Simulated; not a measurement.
# NbO3Sr, PBE +U with spin-orbit coupling: a self-consistent calculation at fixed positions

Program: an electronic-structure code (development build), plane waves with its own PAW datasets. The cell is a known structure type with other elements put in, at an estimated volume, with no exact symmetry. It was generated, and needn't be a real material.

## Input

Lengths are in Å, energies in eV and positions fractional. Keys for the starting density, mixing and convergence are left out.

```yaml
crystal:
  lattice:
    - [4.0230218, 0.0, 0.0]
    - [0.0, 4.0230218, 0.0]
    - [0.0, 0.0, 4.0230218]
  atoms:
    - { symbol: Nb, position: [0.032652083, 0.986257259, 0.978906284] }
    - { symbol: O, position: [0.516908325, 0.016884159, 0.016091371] }
    - { symbol: O, position: [0.020602006, 0.494617798, 0.006203774] }
    - { symbol: O, position: [0.985364656, 0.976286036, 0.522357383] }
    - { symbol: Sr, position: [0.511466567, 0.503013361, 0.487124321] }
kpoints:
  mp_grid: { grid: [5, 5, 5], shift: [0.5, 0.5, 0.5] }
magnetization:
  noncollinear: true
  spin_orbit: true
scf:
  occupations: { method: fermi_dirac }
hamiltonian:
  pseudopotentials: { kind: paw_fr }
  xc: pbe
  hubbard:
    projectors: all-electron-ortho-atomic
    sites: [{ species: Nb, l: d, u_eff: 3.82 }]
basis:
  ecutwfc: 420
```

## Result

- Free energy: -9802.3749 eV per cell, -1960.4750 eV per atom (its zero depends on the PAW datasets)
- Energy extrapolated to zero smearing: -9802.3590 eV per cell
- Valence electrons: 41
- k-points at the start of the run: 63
- Spin: spinor wavefunctions, with every site's spin moment under 0.01 μB

Electrons near each atom are the smooth valence density's integral over a sphere (radii in Å: Nb 1.40, O 0.95, Sr 1.40). The spheres may overlap, only waves up to 11 Å⁻¹ are summed, and the values aren't ionic charges.

| Atom | Electrons |
|---|---|
| Nb 1 | 12.21 |
| O 2 | 5.78 |
| O 3 | 5.78 |
| O 4 | 5.81 |
| Sr 5 | 8.04 |

Eigenvalues of the Hubbard occupation matrices (spin and orbital together):

- Nb 1 4d: 0.31 0.31 0.32 0.32 0.34 0.34 0.38 0.38 0.42 0.42

Long-wave Fourier components of the smooth valence density, as the integral over the cell of the density times exp(-iG·r), in electrons:

| h k l | d, Å | Re | Im |
|---|---|---|---|
| 0 0 1 | 4.023 | 7.69 | 0.64 |
| 0 1 0 | 4.023 | 7.56 | 0.91 |
| 1 0 0 | 4.023 | 7.49 | -0.96 |
| 0 1 1 | 2.845 | 6.05 | 0.74 |
| 0 1 -1 | 2.845 | 6.43 | -2.34 |
| 1 0 1 | 2.845 | 6.31 | -0.03 |
| 1 0 -1 | 2.845 | 5.97 | -4.18 |
| 1 1 0 | 2.845 | 6.22 | 1.25 |
| 1 -1 0 | 2.845 | 6.04 | -1.59 |
| 1 1 1 | 2.323 | -9.09 | 1.37 |
| 1 1 -1 | 2.323 | -9.15 | -1.43 |
| 1 -1 1 | 2.323 | -9.23 | 0.98 |
| 1 -1 -1 | 2.323 | -9.68 | -1.82 |
| 0 0 2 | 2.011 | 15.0 | -0.37 |

A later search on this cell and these settings reached a lower state, so the state above isn't the ground state.
